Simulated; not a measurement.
# Ca2H2I2, a composed functional: a self-consistent calculation at fixed positions

Program: an electronic-structure code (development build), plane waves with its own PAW datasets. The cell is strained, with displaced atoms. It was generated, and needn't be a real material.

## Input

Lengths are in Å, energies in eV and positions fractional. Keys for the starting density, mixing and convergence are left out.

```yaml
crystal:
  lattice:
    - [4.052906, 0.007848, 0.068726]
    - [0.007848, 4.049473, -0.029667]
    - [0.15094, -0.065158, 8.968127]
  atoms:
    - { symbol: Ca, position: [0.004289, 0.509121, 0.157391] }
    - { symbol: Ca, position: [0.501278, 0.002072, 0.837851] }
    - { symbol: H, position: [0.993355, 0.992719, 0.995772] }
    - { symbol: H, position: [0.496077, 0.506952, 0.997724] }
    - { symbol: I, position: [0.000861, 0.506129, 0.670523] }
    - { symbol: I, position: [0.502338, 0.991961, 0.321298] }
kpoints:
  mp_grid: { grid: [5, 5, 2], shift: [0.0, 0.0, 0.5] }
magnetization:
  spin_polarized: false
scf:
  occupations: { method: fermi_dirac, width: 0.0822 }
  lower_state_search: "off"
hamiltonian:
  pseudopotentials: { kind: paw }
  xc: { exchange: r2scan, correlation: pbe }
basis:
  ecutwfc: 500
```

## Result

- Free energy: -18738.5183 eV per cell, -3123.0864 eV per atom (its zero depends on the PAW datasets)
- Energy extrapolated to zero smearing: -18738.5183 eV per cell
- Valence electrons: 56
- k-points at the start of the run: 25
- Spin: not polarised

Electrons near each atom are the smooth valence density's integral over a sphere (radii in Å: Ca 1.40, H 0.66, I 1.40). The spheres may overlap, only waves up to 11 Å⁻¹ are summed, and the values aren't ionic charges.

| Atom | Electrons |
|---|---|
| Ca 1 | 8.31 |
| Ca 2 | 8.30 |
| H 3 | 0.64 |
| H 4 | 0.64 |
| I 5 | 15.17 |
| I 6 | 15.17 |

Long-wave Fourier components of the smooth valence density, as its integral over the cell times exp(-iG·r), in electrons:

| h k l | d, Å | Re | Im |
|---|---|---|---|
| 0 0 1 | 8.964 | -2.73 | -0.18 |
| 0 0 2 | 4.482 | -19.5 | -0.90 |
| 0 1 0 | 4.049 | 0.00 | 1.52 |
| 1 0 1 | 3.739 | -0.36 | 10.3 |
| 0 1 -1 | 3.711 | -0.14 | 10.1 |
| 0 1 1 | 3.670 | 0.91 | -10.5 |
| 1 0 -1 | 3.646 | -0.40 | -10.3 |
| 1 0 2 | 3.057 | 0.82 | -27.0 |
| 0 1 -2 | 3.027 | -1.44 | -27.3 |
| 0 0 3 | 2.988 | 10.4 | 1.14 |
| 0 1 2 | 2.983 | -0.86 | 25.8 |
| 1 0 -2 | 2.956 | 1.47 | 26.1 |
| 1 1 0 | 2.870 | -28.5 | 0.70 |
| 1 -1 0 | 2.858 | -28.4 | 0.17 |

This state isn't known to be the ground state.
